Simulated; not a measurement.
# As4S8Na4, LDA: a self-consistent calculation at fixed positions

Program: an electronic-structure code (development build), plane waves with its own PAW datasets. The cell is strained, with displaced atoms. It was generated, and needn't be a real material.

## Input

Lengths are in Å, energies in eV and positions fractional. Keys for the starting density, mixing and convergence are left out.

```yaml
crystal:
  lattice:
    - [6.08873, 0.112807, -0.275183]
    - [0.217366, 11.195707, 0.178511]
    - [-0.560001, 0.082561, 5.665807]
  atoms:
    - { symbol: As, position: [0.49271, 0.146985, 0.793257] }
    - { symbol: As, position: [0.51354, 0.676887, 0.668003] }
    - { symbol: As, position: [0.514265, 0.875862, 0.227838] }
    - { symbol: As, position: [0.48892, 0.356165, 0.262853] }
    - { symbol: S, position: [0.541593, 0.17855, 0.321141] }
    - { symbol: S, position: [0.449164, 0.666276, 0.114061] }
    - { symbol: S, position: [0.44335, 0.855456, 0.567377] }
    - { symbol: S, position: [0.572536, 0.298097, 0.864078] }
    - { symbol: Na, position: [0.023983, 0.142705, 0.238222] }
    - { symbol: Na, position: [0.945826, 0.621982, 0.192263] }
    - { symbol: Na, position: [0.975178, 0.883923, 0.713377] }
    - { symbol: Na, position: [0.00372, 0.347639, 0.803787] }
    - { symbol: S, position: [0.095291, 0.387689, 0.312094] }
    - { symbol: S, position: [0.972775, 0.8776, 0.257067] }
    - { symbol: S, position: [0.918373, 0.618904, 0.750185] }
    - { symbol: S, position: [0.0979, 0.144475, 0.731407] }
kpoints:
  mp_grid: { grid: [3, 2, 3], shift: [0.5, 0.0, 0.0] }
magnetization:
  spin_polarized: false
scf:
  occupations: { method: fermi_dirac }
  lower_state_search: "off"
hamiltonian:
  pseudopotentials: { kind: paw }
  xc: lda
basis:
  ecutwfc: 420
```

## Result

- Free energy: -31920.0032 eV per cell, -1995.0002 eV per atom (its zero depends on the PAW datasets)
- Energy extrapolated to zero smearing: -31919.9814 eV per cell
- Valence electrons: 144
- k-points at the start of the run: 10
- Spin: not polarised

Electrons near each atom are the smooth valence density's integral over a sphere (radii in Å: As 1.40, S 1.32, Na 1.40). The spheres may overlap, only waves up to 11 Å⁻¹ are summed, and the values aren't ionic charges.

| Atom | Electrons |
|---|---|
| As 1 | 14.58 |
| As 2 | 14.01 |
| As 3 | 14.03 |
| As 4 | 14.16 |
| S 5 | 5.49 |
| S 6 | 5.09 |
| S 7 | 5.69 |
| S 8 | 5.94 |
| Na 9 | 8.27 |
| Na 10 | 8.35 |
| Na 11 | 8.26 |
| Na 12 | 8.41 |
| S 13 | 5.15 |
| S 14 | 5.09 |
| S 15 | 5.14 |
| S 16 | 5.25 |

Long-wave Fourier components of the smooth valence density, as the integral over the cell of the density times exp(-iG·r), in electrons:

| h k l | d, Å | Re | Im |
|---|---|---|---|
| 0 1 0 | 11.185 | 4.75 | -3.33 |
| 1 0 0 | 6.028 | -21.7 | 1.14 |
| 0 0 1 | 5.632 | -0.17 | -3.74 |
| 0 2 0 | 5.593 | -27.8 | 1.83 |
| 1 1 0 | 5.401 | -11.1 | -3.23 |
| 1 -1 0 | 5.216 | 3.37 | -1.19 |
| 0 1 1 | 5.101 | -2.41 | -5.52 |
| 0 1 -1 | 4.963 | -3.10 | -10.4 |
| 1 0 -1 | 4.448 | 5.47 | -1.25 |
| 1 2 0 | 4.188 | 19.7 | -1.54 |
| 1 1 -1 | 4.138 | -10.6 | 5.57 |
| 1 -1 -1 | 4.128 | -9.64 | -4.92 |
| 0 2 1 | 4.038 | 21.1 | -12.0 |
| 1 -2 0 | 4.017 | 15.8 | 0.74 |

This state isn't known to be the ground state.
